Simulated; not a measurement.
# Sr4Si4N8, a composed functional: a self-consistent calculation at fixed positions

Program: an electronic-structure code (development build), plane waves with its own PAW datasets. The cell matches entry 4311196 of the Crystallography Open Database, at 1.039 times its volume per atom.

## Input

Lengths are in Å, energies in eV and positions fractional. Keys for the starting density, mixing and convergence are left out.

```yaml
crystal:
  lattice:
    - [6.05169, 0.0, 0.0]
    - [0.0, 7.37607323, 0.0]
    - [-2.21965861, 0.0, 5.10584377]
  atoms:
    - { symbol: Sr, position: [0.33926, 0.57235, 0.17561] }
    - { symbol: Sr, position: [0.66074, 0.07235, 0.32439] }
    - { symbol: Sr, position: [0.66074, 0.42765, 0.82439] }
    - { symbol: Sr, position: [0.33926, 0.92765, 0.67561] }
    - { symbol: Si, position: [0.1078, 0.1419, 0.0671] }
    - { symbol: Si, position: [0.8922, 0.6419, 0.4329] }
    - { symbol: Si, position: [0.8922, 0.8581, 0.9329] }
    - { symbol: Si, position: [0.1078, 0.3581, 0.5671] }
    - { symbol: "N", position: [0.2096, 0.5905, 0.5847] }
    - { symbol: "N", position: [0.7904, 0.0905, 0.9153] }
    - { symbol: "N", position: [0.7904, 0.4095, 0.4153] }
    - { symbol: "N", position: [0.2096, 0.9095, 0.0847] }
    - { symbol: "N", position: [0.2192, 0.2252, 0.3845] }
    - { symbol: "N", position: [0.7808, 0.7252, 0.1155] }
    - { symbol: "N", position: [0.7808, 0.7748, 0.6155] }
    - { symbol: "N", position: [0.2192, 0.2748, 0.8845] }
kpoints:
  mp_grid: { grid: [3, 3, 4], shift: [0.5, 0.5, 0.0] }
magnetization:
  spin_polarized: false
scf:
  occupations: { method: fermi_dirac, width: 0.0783 }
  lower_state_search: "off"
hamiltonian:
  pseudopotentials: { kind: paw }
  xc: { exchange: r2scan, correlation: pbe }
basis:
  ecutwfc: 500
```

## Result

- Free energy: -19877.2230 eV per cell, -1242.3264 eV per atom (its zero depends on the PAW datasets)
- Energy extrapolated to zero smearing: -19877.2230 eV per cell
- Valence electrons: 96
- k-points at the start of the run: 14
- Spin: not polarised

Electrons near each atom are the smooth valence density's integral over a sphere (radii in Å: Sr 1.40, Si 1.40, N 1.02). The spheres may overlap, only waves up to 11 Å⁻¹ are summed, and the values aren't ionic charges.

| Atom | Electrons |
|---|---|
| Sr 1 | 8.05 |
| Sr 2 | 8.05 |
| Sr 3 | 8.05 |
| Sr 4 | 8.05 |
| Si 5 | 5.54 |
| Si 6 | 5.54 |
| Si 7 | 5.54 |
| Si 8 | 5.54 |
| N 9 | 5.11 |
| N 10 | 5.11 |
| N 11 | 5.11 |
| N 12 | 5.11 |
| N 13 | 5.17 |
| N 14 | 5.17 |
| N 15 | 5.17 |
| N 16 | 5.17 |

Long-wave Fourier components of the smooth valence density, as its integral over the cell times exp(-iG·r), in electrons:

| h k l | d, Å | Re | Im |
|---|---|---|---|
| 1 0 0 | 5.550 | 0.21 | 0.00 |
| 1 1 0 | 4.435 | -1.99 | 0.00 |
| 1 -1 0 | 4.435 | 1.99 | 0.00 |
| 0 1 1 | 4.198 | 4.75 | 0.00 |
| 0 1 -1 | 4.198 | 4.75 | 0.00 |
| 1 1 -1 | 4.047 | 4.54 | 0.00 |
| 1 -1 -1 | 4.047 | 4.54 | 0.00 |
| 0 2 0 | 3.688 | 3.93 | 0.00 |
| 1 2 0 | 3.072 | -8.01 | 0.00 |
| 1 -2 0 | 3.072 | -8.01 | 0.00 |
| 0 2 1 | 2.990 | -10.7 | 0.00 |
| 0 2 -1 | 2.990 | 10.7 | 0.00 |
| 1 1 1 | 2.919 | 12.3 | 0.00 |
| 1 -1 1 | 2.919 | 12.3 | 0.00 |

This state isn't known to be the ground state.
